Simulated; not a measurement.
# Pu2N2, PBE +U: a self-consistent calculation at fixed positions

Program: an electronic-structure code (development build), plane waves with its own PAW datasets. The cell is a known structure type with other elements put in, at an estimated volume. It was generated, and needn't be a real material.

## Input

Lengths are in Å, energies in eV and positions fractional. Keys for the starting density, mixing and convergence are left out.

```yaml
crystal:
  lattice:
    - [2.4658358, 2.4658358, 0.0]
    - [-2.4658358, 2.4658358, 0.0]
    - [0.0, 0.0, 4.93167159]
  atoms:
    - { symbol: Pu, position: [0.0, 0.0, 0.0], spin: 5.0 }
    - { symbol: Pu, position: [0.5, 0.5, 0.5], spin: 5.0 }
    - { symbol: "N", position: [0.0, 0.0, 0.5] }
    - { symbol: "N", position: [0.5, 0.5, 0.0] }
kpoints:
  mp_grid: { grid: [5, 5, 4], shift: [0.5, 0.5, 0.0] }
magnetization:
  spin_polarized: true
scf:
  occupations: { method: gaussian, width: 0.0529 }
hamiltonian:
  pseudopotentials: { kind: paw }
  xc: pbe
  hubbard:
    sites: [{ species: Pu, l: f, u_eff: 7.44 }]
    projectors: all-electron-ortho-atomic
basis:
  ecutwfc: 420
```

## Result

- Free energy: -30912.4272 eV per cell, -7728.1068 eV per atom (its zero depends on the PAW datasets)
- Energy extrapolated to zero smearing: -30912.4268 eV per cell
- Valence electrons: 42
- k-points at the start of the run: 18
- Spin: collinear
- Total spin moment of the cell: about 9.9 μB

Electrons near each atom are the smooth valence density's integral over a sphere (radii in Å: Pu 1.40, N 1.02). The spheres may overlap, only waves up to 11 Å⁻¹ are summed, and the values aren't ionic charges. The spin moments are the program's own, from other spheres that don't overlap.

| Atom | Electrons | Spin moment, μB |
|---|---|---|
| Pu 1 | 13.41 | 4.47 |
| Pu 2 | 13.41 | 4.47 |
| N 3 | 4.91 | -0.21 |
| N 4 | 4.91 | -0.21 |

Long-wave Fourier components of the smooth valence density, as the integral over the cell of the density times exp(-iG·r), in electrons:

| h k l | d, Å | Re | Im |
|---|---|---|---|
| 0 1 1 | 2.847 | 7.25 | 0.00 |
| 0 1 -1 | 2.847 | 7.25 | 0.00 |
| 1 0 1 | 2.847 | 7.25 | 0.00 |
| 1 0 -1 | 2.847 | 7.25 | 0.00 |
| 1 1 0 | 2.466 | 16.9 | 0.00 |
| 1 -1 0 | 2.466 | 16.9 | 0.00 |
| 0 0 2 | 2.466 | 16.9 | 0.00 |
| 0 2 0 | 1.744 | 7.66 | 0.00 |
| 2 0 0 | 1.744 | 7.66 | 0.00 |
| 1 1 2 | 1.744 | 7.56 | 0.00 |
| 1 1 -2 | 1.744 | 7.56 | 0.00 |
| 1 -1 2 | 1.744 | 7.56 | 0.00 |
| 1 -1 -2 | 1.744 | 7.56 | 0.00 |
| 1 2 1 | 1.487 | 0.22 | 0.00 |

This state isn't known to be the ground state. An open f shell has many self-consistent states, and a run often ends in a higher one.
